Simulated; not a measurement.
# C3AsH5, r2SCAN: a self-consistent calculation at fixed positions

Program: an electronic-structure code (development build), plane waves with its own PAW datasets. The system is an isolated atom, molecule or cluster in a periodic box.

## Input

Lengths are in Å, energies in eV and positions fractional. Keys for the starting density, mixing and convergence are left out.

```yaml
crystal:
  lattice:
    - [12.720466, 0.0, 0.0]
    - [0.0, 10.971558, 0.0]
    - [0.0, 0.0, 11.105129]
  atoms:
    - { symbol: C, position: [0.55440566, 0.487933496, 0.568412799] }
    - { symbol: C, position: [0.447813534, 0.542380575, 0.584768166] }
    - { symbol: As, position: [0.341110783, 0.604514871, 0.605706941] }
    - { symbol: C, position: [0.576474086, 0.476590079, 0.430084461] }
    - { symbol: H, position: [0.555671405, 0.395485129, 0.606354864] }
    - { symbol: H, position: [0.617956951, 0.540024666, 0.609271702] }
    - { symbol: H, position: [0.658889217, 0.461922481, 0.420219623] }
    - { symbol: H, position: [0.531803214, 0.402300548, 0.397731683] }
    - { symbol: H, position: [0.552044511, 0.559583478, 0.390728298] }
kpoints:
  mp_grid: { grid: [1, 1, 1], shift: [0.0, 0.0, 0.0] }
magnetization:
  spin_polarized: false
scf:
  occupations: { method: cold, width: 0.0684 }
  lower_state_search: "off"
hamiltonian:
  pseudopotentials: { kind: paw }
  xc: r2scan
basis:
  ecutwfc: 500
```

## Result

- Free energy: -5697.0552 eV per cell, -633.0061 eV per atom (its zero depends on the PAW datasets)
- Energy extrapolated to zero smearing: -5697.0552 eV per cell
- Valence electrons: 32
- k-points at the start of the run: 1
- Spin: not polarised

Electrons near each atom are the smooth valence density's integral over a sphere (radii in Å: C 1.06, As 1.40, H 0.66). The spheres may overlap, only waves up to 11 Å⁻¹ are summed, and the values aren't ionic charges.

| Atom | Electrons |
|---|---|
| C 1 | 4.63 |
| C 2 | 4.43 |
| As 3 | 14.76 |
| C 4 | 4.69 |
| H 5 | 0.87 |
| H 6 | 0.88 |
| H 7 | 0.91 |
| H 8 | 0.92 |
| H 9 | 0.92 |

Long-wave Fourier components of the smooth valence density, as its integral over the cell times exp(-iG·r), in electrons:

| h k l | d, Å | Re | Im |
|---|---|---|---|
| 1 0 0 | 12.720 | -22.7 | -8.22 |
| 0 0 1 | 11.105 | -25.5 | 10.4 |
| 0 1 0 | 10.972 | -27.1 | 8.25 |
| 1 0 1 | 8.366 | 26.6 | -0.27 |
| 1 0 -1 | 8.366 | 10.1 | 12.1 |
| 1 1 0 | 8.308 | 27.8 | 1.40 |
| 1 -1 0 | 8.308 | 11.6 | 9.79 |
| 0 1 1 | 7.805 | 15.9 | -14.4 |
| 0 1 -1 | 7.805 | 27.7 | 1.98 |
| 1 1 1 | 6.652 | -25.4 | 8.51 |
| 1 1 -1 | 6.652 | -19.1 | -10.1 |
| 1 -1 1 | 6.652 | -19.5 | -6.44 |
| 1 -1 -1 | 6.652 | 0.05 | -7.76 |
| 2 0 0 | 6.360 | 3.98 | 6.21 |

This state isn't known to be the ground state.
